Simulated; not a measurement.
# SiK2F6, r2SCAN: a self-consistent calculation at fixed positions

Program: an electronic-structure code (development build), plane waves with its own PAW datasets. The cell is a known structure type with other elements put in, at an estimated volume. It was generated, and needn't be a real material.

## Input

Lengths are in Å, energies in eV and positions fractional. Keys for the starting density, mixing and convergence are left out.

```yaml
crystal:
  lattice:
    - [0.0, 4.353564, 4.353564]
    - [4.353564, 0.0, 4.353564]
    - [4.353564, 4.353564, 0.0]
  atoms:
    - { symbol: Si, position: [0.0, 0.0, 0.0] }
    - { symbol: K, position: [0.25, 0.25, 0.25] }
    - { symbol: K, position: [0.75, 0.75, 0.75] }
    - { symbol: F, position: [0.79, 0.21, 0.21] }
    - { symbol: F, position: [0.21, 0.79, 0.21] }
    - { symbol: F, position: [0.21, 0.79, 0.79] }
    - { symbol: F, position: [0.79, 0.21, 0.79] }
    - { symbol: F, position: [0.21, 0.21, 0.79] }
    - { symbol: F, position: [0.79, 0.79, 0.21] }
kpoints:
  mp_grid: { grid: [4, 4, 4], shift: [0.0, 0.0, 0.0] }
magnetization:
  spin_polarized: false
scf:
  occupations: { method: fermi_dirac, width: 0.0929 }
  lower_state_search: "off"
hamiltonian:
  pseudopotentials: { kind: paw }
  xc: r2scan
total_charge: -1
basis:
  ecutwfc: 500
```

## Result

- Free energy: -8587.8701 eV per cell, -954.2078 eV per atom (its zero depends on the PAW datasets)
- Energy extrapolated to zero smearing: -8587.8453 eV per cell
- Valence electrons: 65
- k-points at the start of the run: 8
- Spin: not polarised

Electrons near each atom are the smooth valence density's integral over a sphere (radii in Å: Si 1.40, K 1.40, F 0.96). The spheres may overlap, only waves up to 11 Å⁻¹ are summed, and the values aren't ionic charges.

| Atom | Electrons |
|---|---|
| Si 1 | 5.33 |
| K 2 | 7.81 |
| K 3 | 7.81 |
| F 4 | 6.76 |
| F 5 | 6.76 |
| F 6 | 6.76 |
| F 7 | 6.76 |
| F 8 | 6.76 |
| F 9 | 6.76 |

Long-wave Fourier components of the smooth valence density, as its integral over the cell times exp(-iG·r), in electrons:

| h k l | d, Å | Re | Im |
|---|---|---|---|
| 0 0 1 | 5.027 | 11.8 | 0.00 |
| 0 1 0 | 5.027 | 11.8 | 0.00 |
| 1 0 0 | 5.027 | 11.8 | 0.00 |
| 1 1 1 | 5.027 | 11.8 | 0.00 |
| 0 1 1 | 4.354 | 3.13 | 0.00 |
| 1 0 1 | 4.354 | 3.13 | 0.00 |
| 1 1 0 | 4.354 | 3.13 | 0.00 |
| 0 1 -1 | 3.078 | 2.78 | 0.00 |
| 1 0 -1 | 3.078 | 2.78 | 0.00 |
| 1 1 2 | 3.078 | 2.78 | 0.00 |
| 1 2 1 | 3.078 | 2.78 | 0.00 |
| 1 -1 0 | 3.078 | 2.78 | 0.00 |
| 2 1 1 | 3.078 | 2.78 | 0.00 |
| 0 1 2 | 2.625 | -1.41 | 0.00 |

This state isn't known to be the ground state.
